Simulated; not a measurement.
# Cl12Hf2Fe, PBE +U: a self-consistent calculation at fixed positions

Program: an electronic-structure code (development build), plane waves with its own PAW datasets. The cell is a crystal's, with a point defect. It was generated, and needn't be a real material.

## Input

Lengths are in Å, energies in eV and positions fractional. Keys for the starting density, mixing and convergence are left out.

```yaml
crystal:
  lattice:
    - [3.149927, 5.380448, -0.090288]
    - [-3.050296, 5.322926, 0.055722]
    - [-0.274123, -0.037467, 11.68185]
  atoms:
    - { symbol: Cl, position: [0.329591, 0.981679, 0.631919] }
    - { symbol: Cl, position: [0.684463, 0.334657, 0.634832] }
    - { symbol: Cl, position: [0.968686, 0.692952, 0.625797] }
    - { symbol: Cl, position: [0.692104, 0.969182, 0.872549] }
    - { symbol: Cl, position: [0.977696, 0.327077, 0.871165] }
    - { symbol: Cl, position: [0.340135, 0.692768, 0.873634] }
    - { symbol: Cl, position: [0.676766, 0.009811, 0.370787] }
    - { symbol: Cl, position: [0.306992, 0.668779, 0.368481] }
    - { symbol: Cl, position: [0.032205, 0.293546, 0.370741] }
    - { symbol: Cl, position: [0.318888, 0.01834, 0.137641] }
    - { symbol: Cl, position: [0.01923, 0.674616, 0.125166] }
    - { symbol: Cl, position: [0.661676, 0.311471, 0.134296] }
    - { symbol: Hf, position: [0.673826, 0.654132, 0.746599] }
    - { symbol: Hf, position: [0.33483, 0.339806, 0.249983] }
    - { symbol: Fe, position: [0.998855, 0.997425, 0.743909] }
kpoints:
  mp_grid: { grid: [4, 4, 2], shift: [0.0, 0.5, 0.5] }
magnetization:
  spin_polarized: false
scf:
  occupations: { method: methfessel_paxton, width: 0.2775 }
  lower_state_search: "off"
hamiltonian:
  pseudopotentials: { kind: paw }
  xc: pbe
  hubbard:
    projectors: all-electron-ortho-atomic
    sites: [{ species: Fe, l: d, u_eff: 4.74 }]
basis:
  ecutwfc: 420
```

## Result

- Free energy: -48892.3142 eV per cell, -3259.4876 eV per atom (its zero depends on the PAW datasets)
- Energy extrapolated to zero smearing: -48892.2962 eV per cell
- Valence electrons: 152
- k-points at the start of the run: 16
- Spin: not polarised

Electrons near each atom are the smooth valence density's integral over a sphere (radii in Å: Cl 1.28, Hf 1.40, Fe 1.40). The spheres may overlap, only waves up to 11 Å⁻¹ are summed, and the values aren't ionic charges.

| Atom | Electrons |
|---|---|
| Cl 1 | 6.27 |
| Cl 2 | 6.32 |
| Cl 3 | 6.26 |
| Cl 4 | 6.22 |
| Cl 5 | 6.27 |
| Cl 6 | 6.23 |
| Cl 7 | 6.12 |
| Cl 8 | 6.15 |
| Cl 9 | 6.10 |
| Cl 10 | 6.13 |
| Cl 11 | 6.13 |
| Cl 12 | 6.14 |
| Hf 13 | 24.05 |
| Hf 14 | 24.01 |
| Fe 15 | 15.33 |

Eigenvalues of the Hubbard occupation matrices (for one spin):

- Fe 15 3d: 0.16 0.18 0.99 0.99 0.99

Long-wave Fourier components of the smooth valence density, as its integral over the cell times exp(-iG·r), in electrons:

| h k l | d, Å | Re | Im |
|---|---|---|---|
| 0 0 1 | 11.672 | -1.02 | 15.1 |
| 0 0 2 | 5.836 | -64.3 | -1.86 |
| 1 0 0 | 5.404 | -5.13 | 0.90 |
| 1 1 0 | 5.351 | -3.99 | 0.22 |
| 0 1 0 | 5.319 | -6.50 | 0.50 |
| 1 0 -1 | 4.988 | 40.9 | -15.0 |
| 0 1 1 | 4.910 | -39.8 | 12.5 |
| 1 1 -1 | 4.875 | -41.6 | -12.7 |
| 1 1 1 | 4.854 | 41.3 | 13.6 |
| 1 0 1 | 4.824 | -42.1 | 14.5 |
| 0 1 -1 | 4.773 | 38.1 | -12.4 |
| 1 0 -2 | 4.055 | 6.43 | -0.46 |
| 0 1 2 | 4.006 | 9.18 | 1.29 |
| 1 1 -2 | 3.955 | 4.96 | 0.85 |

This state isn't known to be the ground state.
